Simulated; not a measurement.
# Bi2O2I2, r2SCAN with spin-orbit coupling: a self-consistent calculation at fixed positions

Program: an electronic-structure code (development build), plane waves with its own PAW datasets. The cell is strained, with displaced atoms. It was generated, and needn't be a real material.

## Input

Lengths are in Å, energies in eV and positions fractional. Keys for the starting density, mixing and convergence are left out.

```yaml
crystal:
  lattice:
    - [3.907625, -0.062502, -0.021601]
    - [-0.062502, 4.007217, -0.000162]
    - [-0.049485, -0.000371, 9.13513]
  atoms:
    - { symbol: Bi, position: [0.965222, 0.53676, 0.132553] }
    - { symbol: Bi, position: [0.491183, 0.949965, 0.856755] }
    - { symbol: O, position: [0.974953, 0.965929, 0.006838] }
    - { symbol: O, position: [0.51898, 0.52556, 0.992053] }
    - { symbol: I, position: [0.902085, 0.470402, 0.664625] }
    - { symbol: I, position: [0.460415, 0.9795, 0.327815] }
kpoints:
  mp_grid: { grid: [5, 5, 2], shift: [0.5, 0.5, 0.5] }
magnetization:
  noncollinear: true
  spin_orbit: true
scf:
  occupations: { method: fermi_dirac }
hamiltonian:
  pseudopotentials: { kind: paw_fr }
  xc: r2scan
basis:
  ecutwfc: 500
```

## Result

- Free energy: -40923.3974 eV per cell, -6820.5662 eV per atom (its zero depends on the PAW datasets)
- Energy extrapolated to zero smearing: -40923.3974 eV per cell
- Valence electrons: 76
- k-points at the start of the run: 25
- Spin: spinor wavefunctions, with every site's spin moment under 0.01 μB

Electrons near each atom are the smooth valence density's integral over a sphere (radii in Å: Bi 1.40, O 0.95, I 1.40). The spheres may overlap, only waves up to 11 Å⁻¹ are summed, and the values aren't ionic charges.

| Atom | Electrons |
|---|---|
| Bi 1 | 12.80 |
| Bi 2 | 12.71 |
| O 3 | 5.71 |
| O 4 | 5.73 |
| I 5 | 15.14 |
| I 6 | 15.15 |

Long-wave Fourier components of the smooth valence density, as its integral over the cell times exp(-iG·r), in electrons:

| h k l | d, Å | Re | Im |
|---|---|---|---|
| 0 0 1 | 9.135 | 13.7 | 0.23 |
| 0 0 2 | 4.567 | -6.70 | -0.80 |
| 0 1 0 | 4.006 | -0.17 | 6.55 |
| 1 0 0 | 3.906 | -2.13 | 7.02 |
| 0 1 -1 | 3.669 | -2.75 | 12.4 |
| 0 1 1 | 3.668 | 2.32 | -1.57 |
| 1 0 -1 | 3.606 | 7.22 | -3.48 |
| 1 0 1 | 3.577 | -5.65 | 4.03 |
| 0 0 3 | 3.045 | 15.8 | 0.17 |
| 0 1 -2 | 3.012 | 1.45 | -30.1 |
| 0 1 2 | 3.011 | -5.18 | 32.4 |
| 1 0 -2 | 2.985 | -6.71 | 31.1 |
| 1 0 2 | 2.953 | 11.7 | -31.2 |
| 1 -1 0 | 2.842 | -23.4 | -6.55 |

This state isn't known to be the ground state.
